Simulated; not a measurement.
# LiP, r2SCAN: a self-consistent calculation at fixed positions

Program: an electronic-structure code (development build), plane waves with its own PAW datasets. The cell is a known structure type with other elements put in, at an estimated volume. It was generated, and needn't be a real material.

## Input

Lengths are in Å, energies in eV and positions fractional. Keys for the starting density, mixing and convergence are left out.

```yaml
crystal:
  lattice:
    - [0.0, 2.386112, 2.386112]
    - [2.386112, 0.0, 2.386112]
    - [2.386112, 2.386112, 0.0]
  atoms:
    - { symbol: Li, position: [0.0, 0.0, 0.0] }
    - { symbol: P, position: [0.5, 0.5, 0.5] }
kpoints:
  mp_grid: { grid: [6, 6, 6], shift: [0.0, 0.0, 0.0] }
magnetization:
  spin_polarized: false
scf:
  occupations: { method: fermi_dirac, width: 0.1257 }
  lower_state_search: "off"
hamiltonian:
  pseudopotentials: { kind: paw }
  xc: r2scan
basis:
  ecutwfc: 500
```

## Result

- Free energy: -963.7168 eV per cell, -481.8584 eV per atom (its zero depends on the PAW datasets)
- Energy extrapolated to zero smearing: -963.6889 eV per cell
- Valence electrons: 8
- k-points at the start of the run: 16
- Spin: not polarised

Electrons near each atom are the smooth valence density's integral over a sphere (radii in Å: Li 1.40, P 1.39). The spheres may overlap, only waves up to 11 Å⁻¹ are summed, and the values aren't ionic charges.

| Atom | Electrons |
|---|---|
| Li 1 | 3.44 |
| P 2 | 4.22 |

Long-wave Fourier components of the smooth valence density, as its integral over the cell times exp(-iG·r), in electrons:

| h k l | d, Å | Re | Im |
|---|---|---|---|
| 0 0 1 | 2.755 | 0.40 | 0.00 |
| 0 1 0 | 2.755 | 0.40 | 0.00 |
| 1 0 0 | 2.755 | 0.40 | 0.00 |
| 1 1 1 | 2.755 | 0.40 | 0.00 |
| 0 1 1 | 2.386 | 2.46 | 0.00 |
| 1 0 1 | 2.386 | 2.46 | 0.00 |
| 1 1 0 | 2.386 | 2.46 | 0.00 |
| 0 1 -1 | 1.687 | 1.29 | 0.00 |
| 1 0 -1 | 1.687 | 1.29 | 0.00 |
| 1 1 2 | 1.687 | 1.29 | 0.00 |
| 1 2 1 | 1.687 | 1.29 | 0.00 |
| 1 -1 0 | 1.687 | 1.29 | 0.00 |
| 2 1 1 | 1.687 | 1.29 | 0.00 |
| 0 1 2 | 1.439 | 1.38 | 0.00 |

This state isn't known to be the ground state.
